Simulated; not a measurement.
# F11NaZr2Ag, PBE: a self-consistent calculation at fixed positions

Program: an electronic-structure code (development build), plane waves with its own PAW datasets. The cell is a slab in vacuum. It was generated, and needn't be a real material.

## Input

Lengths are in Å, energies in eV and positions fractional. Keys for the starting density, mixing and convergence are left out.

```yaml
crystal:
  lattice:
    - [7.60641, 0.0, 0.0]
    - [-0.948733, -9.394221, 0.0]
    - [0.0, 0.0, 16.178715]
  atoms:
    - { symbol: F, position: [0.201862, 0.628813, 0.173688] }
    - { symbol: F, position: [0.63183, 0.751073, 0.014005] }
    - { symbol: F, position: [0.96387, 0.709775, 0.017551] }
    - { symbol: F, position: [0.822695, 0.687402, 0.141121] }
    - { symbol: Na, position: [0.897963, 0.200751, 0.073638] }
    - { symbol: F, position: [0.361829, 0.929973, 0.20431] }
    - { symbol: F, position: [0.275185, 0.82009, 0.019651] }
    - { symbol: F, position: [0.589559, 0.531861, 0.141949] }
    - { symbol: Zr, position: [0.095082, 0.798796, 0.134811] }
    - { symbol: Zr, position: [0.746705, 0.58708, 0.028952] }
    - { symbol: F, position: [0.005407, 0.969945, 0.126481] }
    - { symbol: F, position: [0.860527, 0.4148, 0.069787] }
    - { symbol: F, position: [0.619135, 0.09931, 0.117329] }
    - { symbol: F, position: [0.22792, 0.315561, 0.060765] }
    - { symbol: Ag, position: [0.305837, 0.437555, 0.1981] }
kpoints:
  mp_grid: { grid: [3, 2, 1], shift: [0.0, 0.0, 0.0] }
magnetization:
  spin_polarized: false
scf:
  occupations: { method: fermi_dirac }
  lower_state_search: "off"
hamiltonian:
  pseudopotentials: { kind: paw }
  xc: pbe
basis:
  ecutwfc: 420
```

## Result

- Free energy: -26341.0751 eV per cell, -1756.0717 eV per atom (its zero depends on the PAW datasets)
- Energy extrapolated to zero smearing: -26340.9055 eV per cell
- Valence electrons: 129
- k-points at the start of the run: 4
- Spin: not polarised

Electrons near each atom are the smooth valence density's integral over a sphere (radii in Å: F 0.96, Na 1.40, Zr 1.40, Ag 1.40). The spheres may overlap, only waves up to 11 Å⁻¹ are summed, and the values aren't ionic charges.

| Atom | Electrons |
|---|---|
| F 1 | 6.75 |
| F 2 | 6.72 |
| F 3 | 6.76 |
| F 4 | 6.71 |
| Na 5 | 8.28 |
| F 6 | 6.52 |
| F 7 | 6.58 |
| F 8 | 6.64 |
| Zr 9 | 10.21 |
| Zr 10 | 10.46 |
| F 11 | 6.77 |
| F 12 | 6.72 |
| F 13 | 6.47 |
| F 14 | 6.54 |
| Ag 15 | 17.76 |

Long-wave Fourier components of the smooth valence density, as the integral over the cell of the density times exp(-iG·r), in electrons:

| h k l | d, Å | Re | Im |
|---|---|---|---|
| 0 0 1 | 16.179 | 90.5 | -73.7 |
| 0 1 0 | 9.394 | -22.4 | 23.6 |
| 0 1 1 | 8.124 | -5.46 | 32.8 |
| 0 1 -1 | 8.124 | -21.3 | 4.97 |
| 0 0 2 | 8.089 | 16.8 | -82.5 |
| 1 0 0 | 7.568 | 11.1 | -6.75 |
| 1 0 1 | 6.855 | -2.37 | 5.68 |
| 1 0 -1 | 6.855 | 29.6 | 10.2 |
| 1 -1 0 | 6.206 | 6.94 | -7.30 |
| 0 1 2 | 6.130 | 9.36 | 20.3 |
| 0 1 -2 | 6.130 | -6.36 | -2.15 |
| 1 -1 1 | 5.794 | 4.52 | -14.5 |
| 1 -1 -1 | 5.794 | 3.49 | -5.06 |
| 1 1 0 | 5.624 | 2.88 | 5.28 |

This state isn't known to be the ground state.
